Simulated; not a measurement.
# Ho2Ag2, PBE: a self-consistent calculation at fixed positions

Program: an electronic-structure code (development build), plane waves with its own PAW datasets. The cell matches entry 1509378 of the Crystallography Open Database, at 0.988 times its volume per atom.

## Input

Lengths are in Å, energies in eV and positions fractional. Keys for the starting density, mixing and convergence are left out.

```yaml
crystal:
  lattice:
    - [7.15535223, 0.0, 0.0]
    - [0.0, 3.57767612, 0.0]
    - [0.0, 0.0, 3.57767612]
  atoms:
    - { symbol: Ho, position: [0.25, 0.5, 0.5], spin: 4.0 }
    - { symbol: Ho, position: [0.75, 0.5, 0.5], spin: 4.0 }
    - { symbol: Ag, position: [0.0, 0.0, 0.0] }
    - { symbol: Ag, position: [0.5, 0.0, 0.0] }
kpoints:
  mp_grid: { grid: [3, 5, 5], shift: [0.0, 0.0, 0.0] }
magnetization:
  spin_polarized: true
scf:
  occupations: { method: gaussian, width: 0.0817 }
hamiltonian:
  pseudopotentials: { kind: paw }
  xc: pbe
basis:
  ecutwfc: 420
```

## Result

- Free energy: -37820.9730 eV per cell, -9455.2432 eV per atom (its zero depends on the PAW datasets)
- Energy extrapolated to zero smearing: -37820.9567 eV per cell
- Valence electrons: 80
- k-points at the start of the run: 38 (the crystal's symmetry wasn't imposed)
- Spin: collinear
- Total spin moment of the cell: about 7.3 μB

Electrons near each atom are the smooth valence density's integral over a sphere (radii in Å: Ho 1.40, Ag 1.40). The spheres may overlap, only waves up to 11 Å⁻¹ are summed, and the values aren't ionic charges. The spin moments are the program's own, from other spheres that don't overlap.

| Atom | Electrons | Spin moment, μB |
|---|---|---|
| Ho 1 | 18.88 | 3.58 |
| Ho 2 | 18.88 | 3.57 |
| Ag 3 | 18.17 | 0.01 |
| Ag 4 | 18.17 | 0.01 |

Long-wave Fourier components of the smooth valence density, as its integral over the cell times exp(-iG·r), in electrons:

| h k l | d, Å | Re | Im |
|---|---|---|---|
| 0 0 1 | 3.578 | -1.76 | 0.00 |
| 0 1 0 | 3.578 | -1.75 | 0.00 |
| 2 0 0 | 3.578 | -1.74 | 0.00 |
| 0 1 1 | 2.530 | 45.5 | 0.00 |
| 0 1 -1 | 2.530 | 45.5 | 0.00 |
| 2 0 1 | 2.530 | 45.6 | 0.00 |
| 2 0 -1 | 2.530 | 45.6 | 0.00 |
| 2 1 0 | 2.530 | 45.6 | 0.00 |
| 2 -1 0 | 2.530 | 45.6 | 0.00 |
| 2 1 1 | 2.066 | -2.37 | 0.00 |
| 2 1 -1 | 2.066 | -2.36 | 0.00 |
| 2 -1 1 | 2.066 | -2.36 | 0.00 |
| 2 -1 -1 | 2.066 | -2.36 | 0.00 |
| 0 0 2 | 1.789 | 30.2 | 0.00 |

This state isn't known to be the ground state. An open f shell has many self-consistent states, and a run often ends in a higher one.
